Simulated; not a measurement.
# Sn5GdMn2Sr2, a composed functional: a self-consistent calculation at fixed positions

Program: an electronic-structure code (development build), plane waves with its own PAW datasets. The cell is a stack of two films. It was generated, and needn't be a real material.

## Input

Lengths are in Å, energies in eV and positions fractional. Keys for the starting density, mixing and convergence are left out.

```yaml
crystal:
  lattice:
    - [4.699151, 0.015159, 0.008801]
    - [0.015159, 4.779796, -0.009734]
    - [0.024369, -0.026954, 13.218093]
  atoms:
    - { symbol: Sn, position: [0.178155, 0.698985, 0.265353] }
    - { symbol: Sn, position: [0.719663, 0.704643, 0.060476] }
    - { symbol: Sn, position: [0.169295, 0.217505, 0.084007] }
    - { symbol: Gd, position: [0.673912, 0.165147, 0.28165] }
    - { symbol: Mn, position: [0.101399, 0.597941, 0.534378] }
    - { symbol: Mn, position: [0.63532, 0.088135, 0.556808] }
    - { symbol: Sn, position: [0.095432, 0.107119, 0.918714] }
    - { symbol: Sn, position: [0.630568, 0.681185, 0.732687] }
    - { symbol: Sr, position: [0.15815, 0.114845, 0.679091] }
    - { symbol: Sr, position: [0.598469, 0.688065, 0.431026] }
kpoints:
  mp_grid: { grid: [4, 4, 2], shift: [0.0, 0.0, 0.0] }
magnetization:
  spin_polarized: false
scf:
  occupations: { method: fermi_dirac }
  lower_state_search: standard
hamiltonian:
  pseudopotentials: { kind: paw }
  xc: { exchange: r2scan, correlation: pbesol }
basis:
  ecutwfc: 500
```

## Result

- Free energy: -54515.9635 eV per cell, -5451.5964 eV per atom (its zero depends on the PAW datasets)
- Energy extrapolated to zero smearing: -54515.7438 eV per cell
- Valence electrons: 138
- k-points at the start of the run: 20
- Spin: not polarised

Electrons near each atom are the smooth valence density's integral over a sphere (radii in Å: Sn 1.40, Gd 1.40, Mn 1.40, Sr 1.40). The spheres may overlap, only waves up to 11 Å⁻¹ are summed, and the values aren't ionic charges.

| Atom | Electrons |
|---|---|
| Sn 1 | 12.28 |
| Sn 2 | 12.05 |
| Sn 3 | 12.48 |
| Gd 4 | 15.85 |
| Mn 5 | 14.06 |
| Mn 6 | 14.20 |
| Sn 7 | 12.41 |
| Sn 8 | 12.10 |
| Sr 9 | 8.19 |
| Sr 10 | 8.36 |

Long-wave Fourier components of the smooth valence density, as its integral over the cell times exp(-iG·r), in electrons:

| h k l | d, Å | Re | Im |
|---|---|---|---|
| 0 0 1 | 13.218 | -11.0 | -9.36 |
| 0 0 2 | 6.609 | 5.90 | -17.8 |
| 0 1 0 | 4.780 | 9.89 | 3.79 |
| 1 0 0 | 4.699 | 3.10 | 5.69 |
| 0 1 -1 | 4.501 | 7.78 | -13.0 |
| 0 1 1 | 4.489 | 3.96 | -6.34 |
| 1 0 1 | 4.433 | 14.6 | -6.99 |
| 1 0 -1 | 4.422 | 11.5 | -10.0 |
| 0 0 3 | 4.406 | 7.40 | 12.4 |
| 0 1 -2 | 3.881 | -0.42 | -3.22 |
| 0 1 2 | 3.865 | -2.04 | 0.10 |
| 1 0 2 | 3.837 | 9.67 | -4.00 |
| 1 0 -2 | 3.823 | 11.1 | -2.07 |
| 1 1 0 | 3.362 | -10.2 | 0.45 |

This state isn't known to be the ground state.
